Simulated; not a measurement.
# Ge8Rh2, a composed functional: a self-consistent calculation at fixed positions

Program: an electronic-structure code (development build), plane waves with its own PAW datasets. The cell is a known structure type with other elements put in, at an estimated volume. It was generated, and needn't be a real material.

## Input

Lengths are in Å, energies in eV and positions fractional. Keys for the starting density, mixing and convergence are left out.

```yaml
crystal:
  lattice:
    - [5.6853376, 0.0, 0.0]
    - [2.8426683, -5.05067198, 0.0]
    - [0.0, 0.0, -5.63847177]
  atoms:
    - { symbol: Ge, position: [0.45454, 0.75338, 0.9199] }
    - { symbol: Ge, position: [0.04546, 0.24662, 0.9199] }
    - { symbol: Ge, position: [0.70792, 0.24662, 0.5801] }
    - { symbol: Ge, position: [0.79208, 0.75338, 0.5801] }
    - { symbol: Ge, position: [0.54546, 0.24662, 0.0801] }
    - { symbol: Ge, position: [0.95454, 0.75338, 0.0801] }
    - { symbol: Ge, position: [0.29208, 0.75338, 0.4199] }
    - { symbol: Ge, position: [0.20792, 0.24662, 0.4199] }
    - { symbol: Rh, position: [0.25, 0.5, 0.75] }
    - { symbol: Rh, position: [0.75, 0.5, 0.25] }
kpoints:
  mp_grid: { grid: [4, 4, 3], shift: [0.0, 0.0, 0.0] }
magnetization:
  spin_polarized: false
scf:
  occupations: { method: tetrahedron }
  lower_state_search: "off"
hamiltonian:
  pseudopotentials: { kind: paw }
  xc: { exchange: r2scan, correlation: pbesol }
basis:
  ecutwfc: 500
```

## Result

- Free energy: -47311.9933 eV per cell, -4731.1993 eV per atom (its zero depends on the PAW datasets)
- Valence electrons: 146
- k-points at the start of the run: 14
- Spin: not polarised

Electrons near each atom are the smooth valence density's integral over a sphere (radii in Å: Ge 1.40, Rh 1.40). The spheres may overlap, only waves up to 11 Å⁻¹ are summed, and the values aren't ionic charges.

| Atom | Electrons |
|---|---|
| Ge 1 | 13.11 |
| Ge 2 | 13.11 |
| Ge 3 | 13.11 |
| Ge 4 | 13.11 |
| Ge 5 | 13.11 |
| Ge 6 | 13.11 |
| Ge 7 | 13.11 |
| Ge 8 | 13.11 |
| Rh 9 | 16.90 |
| Rh 10 | 16.90 |

Long-wave Fourier components of the smooth valence density, as the integral over the cell of the density times exp(-iG·r), in electrons:

| h k l | d, Å | Re | Im |
|---|---|---|---|
| 0 1 0 | 5.051 | -26.5 | 0.00 |
| 1 0 1 | 3.722 | 10.9 | 0.00 |
| 1 0 -1 | 3.722 | -10.9 | 0.00 |
| 1 1 1 | 3.722 | -10.9 | 0.00 |
| 1 1 -1 | 3.722 | 10.9 | 0.00 |
| 2 1 0 | 2.843 | -18.6 | 0.00 |
| 0 0 2 | 2.819 | 19.3 | 0.00 |
| 1 2 1 | 2.577 | 30.7 | 0.00 |
| 1 2 -1 | 2.577 | -30.7 | 0.00 |
| 1 -1 1 | 2.577 | -30.7 | 0.00 |
| 1 -1 -1 | 2.577 | 30.7 | 0.00 |
| 0 2 0 | 2.525 | -51.1 | 0.00 |
| 2 2 0 | 2.477 | -18.6 | 0.00 |
| 2 0 0 | 2.477 | -18.6 | 0.00 |

This state isn't known to be the ground state.
